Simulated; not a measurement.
# Mn2Fe4O8, a composed functional: a self-consistent calculation at fixed positions

Program: an electronic-structure code (development build), plane waves with its own PAW datasets. The cell is strained, with displaced atoms. It was generated, and needn't be a real material.

## Input

Lengths are in Å, energies in eV and positions fractional. Keys for the starting density, mixing and convergence are left out.

```yaml
crystal:
  lattice:
    - [-0.183073, 4.053089, 4.111572]
    - [4.040591, -0.225302, 4.153801]
    - [3.981171, 4.035898, -0.165882]
  atoms:
    - { symbol: Mn, position: [0.026681, 0.001229, 0.993388] }
    - { symbol: Mn, position: [0.263497, 0.272275, 0.261399] }
    - { symbol: Fe, position: [0.586889, 0.626668, 0.644126] }
    - { symbol: Fe, position: [0.121117, 0.581071, 0.652549] }
    - { symbol: Fe, position: [0.620254, 0.645061, 0.104915] }
    - { symbol: Fe, position: [0.625006, 0.121158, 0.608265] }
    - { symbol: O, position: [0.382819, 0.372143, 0.385832] }
    - { symbol: O, position: [0.385346, 0.878117, 0.826602] }
    - { symbol: O, position: [0.403421, 0.346697, 0.913319] }
    - { symbol: O, position: [0.879499, 0.361662, 0.88256] }
    - { symbol: O, position: [0.883079, 0.39311, 0.378809] }
    - { symbol: O, position: [0.897798, 0.874022, 0.884182] }
    - { symbol: O, position: [0.373155, 0.86946, 0.376855] }
    - { symbol: O, position: [0.875242, 0.892368, 0.356532] }
kpoints:
  mp_grid: { grid: [4, 4, 4], shift: [0.0, 0.0, 0.0] }
magnetization:
  spin_polarized: false
scf:
  occupations: { method: methfessel_paxton, width: 0.2654 }
  lower_state_search: "off"
hamiltonian:
  pseudopotentials: { kind: paw }
  xc: { exchange: slater, correlation: pbe }
basis:
  ecutwfc: 420
```

## Result

- Free energy: -29568.0827 eV per cell, -2112.0059 eV per atom (its zero depends on the PAW datasets)
- Energy extrapolated to zero smearing: -29568.0624 eV per cell
- Valence electrons: 142
- k-points at the start of the run: 36
- Spin: not polarised

Electrons near each atom are the smooth valence density's integral over a sphere (radii in Å: Mn 1.40, Fe 1.40, O 0.95). The spheres may overlap, only waves up to 11 Å⁻¹ are summed, and the values aren't ionic charges.

| Atom | Electrons |
|---|---|
| Mn 1 | 16.64 |
| Mn 2 | 16.76 |
| Fe 3 | 16.29 |
| Fe 4 | 15.79 |
| Fe 5 | 15.70 |
| Fe 6 | 15.91 |
| O 7 | 5.84 |
| O 8 | 5.71 |
| O 9 | 5.64 |
| O 10 | 5.61 |
| O 11 | 5.53 |
| O 12 | 5.62 |
| O 13 | 5.51 |
| O 14 | 5.57 |

Long-wave Fourier components of the smooth valence density, as the integral over the cell of the density times exp(-iG·r), in electrons:

| h k l | d, Å | Re | Im |
|---|---|---|---|
| 0 1 0 | 4.924 | -8.19 | 4.45 |
| 1 0 0 | 4.861 | -10.2 | 2.40 |
| 0 0 1 | 4.827 | -4.55 | 9.68 |
| 1 1 1 | 4.579 | 1.37 | -7.89 |
| 1 1 0 | 4.210 | -1.70 | 0.42 |
| 1 0 1 | 4.148 | 4.23 | 0.71 |
| 0 1 1 | 4.096 | -1.98 | 2.69 |
| 0 1 -1 | 3.033 | 20.0 | 6.07 |
| 1 -1 0 | 3.006 | 19.9 | 5.17 |
| 1 0 -1 | 2.984 | 19.9 | 1.27 |
| 1 2 1 | 2.890 | 18.1 | -5.83 |
| 2 1 1 | 2.882 | 19.7 | -9.25 |
| 1 1 2 | 2.831 | 19.0 | 0.36 |
| 1 1 -1 | 2.574 | 18.9 | -24.9 |

This state isn't known to be the ground state. Spin polarisation was switched off, and a magnetic state may lie much lower.
